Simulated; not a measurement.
# FeO2H2, a composed functional: a self-consistent calculation at fixed positions

Program: an electronic-structure code (development build), plane waves with its own PAW datasets. The cell is a known structure type with other elements put in, at an estimated volume. It was generated, and needn't be a real material.

## Input

Lengths are in Å, energies in eV and positions fractional. Keys for the starting density, mixing and convergence are left out.

```yaml
crystal:
  lattice:
    - [3.023551, 0.0, 0.0]
    - [-1.511775, 2.618474, 0.0]
    - [0.0, 0.0, 4.590073]
  atoms:
    - { symbol: Fe, position: [0.0, 0.0, 0.0], spin: 4.0 }
    - { symbol: O, position: [0.3333, 0.6667, 0.7813] }
    - { symbol: O, position: [0.6667, 0.3333, 0.2187] }
    - { symbol: H, position: [0.3616, 0.6384, 0.5839] }
    - { symbol: H, position: [0.6384, 0.3616, 0.4161] }
kpoints:
  mp_grid: { grid: [7, 7, 4], shift: [0, 0, 0] }
magnetization:
  spin_polarized: true
scf:
  occupations: { method: fermi_dirac }
hamiltonian:
  pseudopotentials: { kind: paw }
  xc:
    exchange: pbe
    correlation: pbe
    exx: [{ coeff: 0.245, omega: 0.577 }, { coeff: 0.031 }]
basis:
  ecutwfc: 420
```

## Result

- Free energy: -5645.5244 eV per cell, -1129.1049 eV per atom (its zero depends on the PAW datasets)
- Energy extrapolated to zero smearing: -5645.5244 eV per cell
- Valence electrons: 30
- k-points at the start of the run: 60
- Spin: collinear
- Total spin moment of the cell: about 4.0 μB

Electrons near each atom are the smooth valence density's integral over a sphere (radii in Å: Fe 1.40, O 0.95, H 0.66). The spheres may overlap, only waves up to 11 Å⁻¹ are summed, and the values aren't ionic charges. The spin moments are the program's own, from other spheres that don't overlap.

| Atom | Electrons | Spin moment, μB |
|---|---|---|
| Fe 1 | 16.08 | 3.41 |
| O 2 | 6.03 | 0.06 |
| O 3 | 6.03 | 0.06 |
| H 4 | 1.21 | 0.00 |
| H 5 | 1.21 | 0.00 |

Long-wave Fourier components of the smooth valence density, as its integral over the cell times exp(-iG·r), in electrons:

| h k l | d, Å | Re | Im |
|---|---|---|---|
| 0 0 1 | 4.590 | 14.4 | 0.00 |
| 1 0 0 | 2.619 | 5.90 | 0.00 |
| 0 1 0 | 2.619 | 5.90 | 0.00 |
| 1 -1 0 | 2.619 | 6.29 | 0.00 |
| 0 0 2 | 2.295 | 2.92 | 0.00 |
| 1 0 1 | 2.274 | 15.7 | 0.00 |
| 1 0 -1 | 2.274 | 2.79 | 0.00 |
| 0 1 1 | 2.274 | 2.79 | 0.00 |
| 0 1 -1 | 2.274 | 15.7 | 0.00 |
| 1 -1 1 | 2.274 | 2.41 | 0.00 |
| 1 -1 -1 | 2.274 | 15.5 | 0.00 |
| 0 1 2 | 1.726 | 8.08 | 0.00 |
| 0 1 -2 | 1.726 | 10.5 | 0.00 |
| 1 0 2 | 1.726 | 10.5 | 0.00 |

This state isn't known to be the ground state.
